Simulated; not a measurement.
# Si4Ir4Nd2, PBE +U: a self-consistent calculation at fixed positions

Program: an electronic-structure code (development build), plane waves with its own PAW datasets. The cell is strained, with displaced atoms. It was generated, and needn't be a real material.

## Input

Lengths are in Å, energies in eV and positions fractional. Keys for the starting density, mixing and convergence are left out.

```yaml
crystal:
  lattice:
    - [-0.030306, 8.20499, -0.007098]
    - [4.084586, -0.015153, 0.003505]
    - [2.030377, 2.048065, -5.073279]
  atoms:
    - { symbol: Si, position: [0.198234, 0.389879, 0.242255], spin: 0.0 }
    - { symbol: Si, position: [0.674213, 0.363468, 0.25865], spin: 0.0 }
    - { symbol: Si, position: [0.341273, 0.631482, 0.703303], spin: 0.0 }
    - { symbol: Si, position: [0.847499, 0.67344, 0.752994], spin: 0.0 }
    - { symbol: Ir, position: [0.386076, 0.336027, 0.451226], spin: 1.0 }
    - { symbol: Ir, position: [0.89023, 0.265325, 0.479097], spin: 1.0 }
    - { symbol: Ir, position: [0.143574, 0.780844, 0.520488], spin: 1.0 }
    - { symbol: Ir, position: [0.599223, 0.740882, 0.522503], spin: 1.0 }
    - { symbol: Nd, position: [0.00164, 0.977608, 0.986202], spin: 3.0 }
    - { symbol: Nd, position: [0.502634, 0.022247, 0.979955], spin: 3.0 }
kpoints:
  mp_grid: { grid: [3, 5, 4], shift: [0.0, 0.5, 0.0] }
magnetization:
  spin_polarized: true
scf:
  occupations: { method: fermi_dirac }
hamiltonian:
  pseudopotentials: { kind: paw }
  xc: pbe
  hubbard: { projectors: atomic, sites: [{ species: Nd, l: f, u_eff: 4.32 }] }
basis:
  ecutwfc: 420
```

## Result

- Free energy: -64951.2061 eV per cell, -6495.1206 eV per atom (its zero depends on the PAW datasets)
- Energy extrapolated to zero smearing: -64951.1367 eV per cell
- Valence electrons: 112
- k-points at the start of the run: 31
- Spin: collinear
- Total spin moment of the cell: about 6.3 μB

Electrons near each atom are the smooth valence density's integral over a sphere (radii in Å: Si 1.40, Ir 1.40, Nd 1.40). The spheres may overlap, only waves up to 11 Å⁻¹ are summed, and the values aren't ionic charges. The spin moments are the program's own, from other spheres that don't overlap.

| Atom | Electrons | Spin moment, μB |
|---|---|---|
| Si 1 | 4.07 | 0.00 |
| Si 2 | 4.06 | 0.00 |
| Si 3 | 5.30 | 0.00 |
| Si 4 | 3.93 | 0.00 |
| Ir 5 | 16.65 | 0.00 |
| Ir 6 | 16.14 | 0.00 |
| Ir 7 | 16.43 | 0.00 |
| Ir 8 | 16.50 | 0.00 |
| Nd 9 | 11.55 | 2.98 |
| Nd 10 | 11.54 | 3.03 |

Long-wave Fourier components of the smooth valence density, as the integral over the cell of the density times exp(-iG·r), in electrons:

| h k l | d, Å | Re | Im |
|---|---|---|---|
| 1 0 0 | 7.602 | -3.08 | -3.62 |
| 1 0 1 | 5.224 | 1.08 | 4.66 |
| 0 0 1 | 5.073 | -34.9 | -0.16 |
| 2 0 1 | 3.806 | 14.4 | 1.31 |
| 2 0 0 | 3.801 | 18.1 | 1.01 |
| 0 1 0 | 3.791 | 6.15 | 2.02 |
| 0 1 1 | 3.787 | 8.94 | 2.34 |
| 1 0 -1 | 3.635 | 3.36 | 1.56 |
| 1 -1 0 | 3.610 | 2.92 | 2.91 |
| 1 1 1 | 3.588 | -6.63 | 5.05 |
| 1 -1 -1 | 3.221 | -1.82 | -4.77 |
| 1 1 0 | 3.210 | 8.14 | 0.36 |
| 2 -1 0 | 2.905 | -21.3 | -5.88 |
| 2 1 1 | 2.884 | -20.2 | 7.96 |

This state isn't known to be the ground state. An open f shell has many self-consistent states, and a run often ends in a higher one.
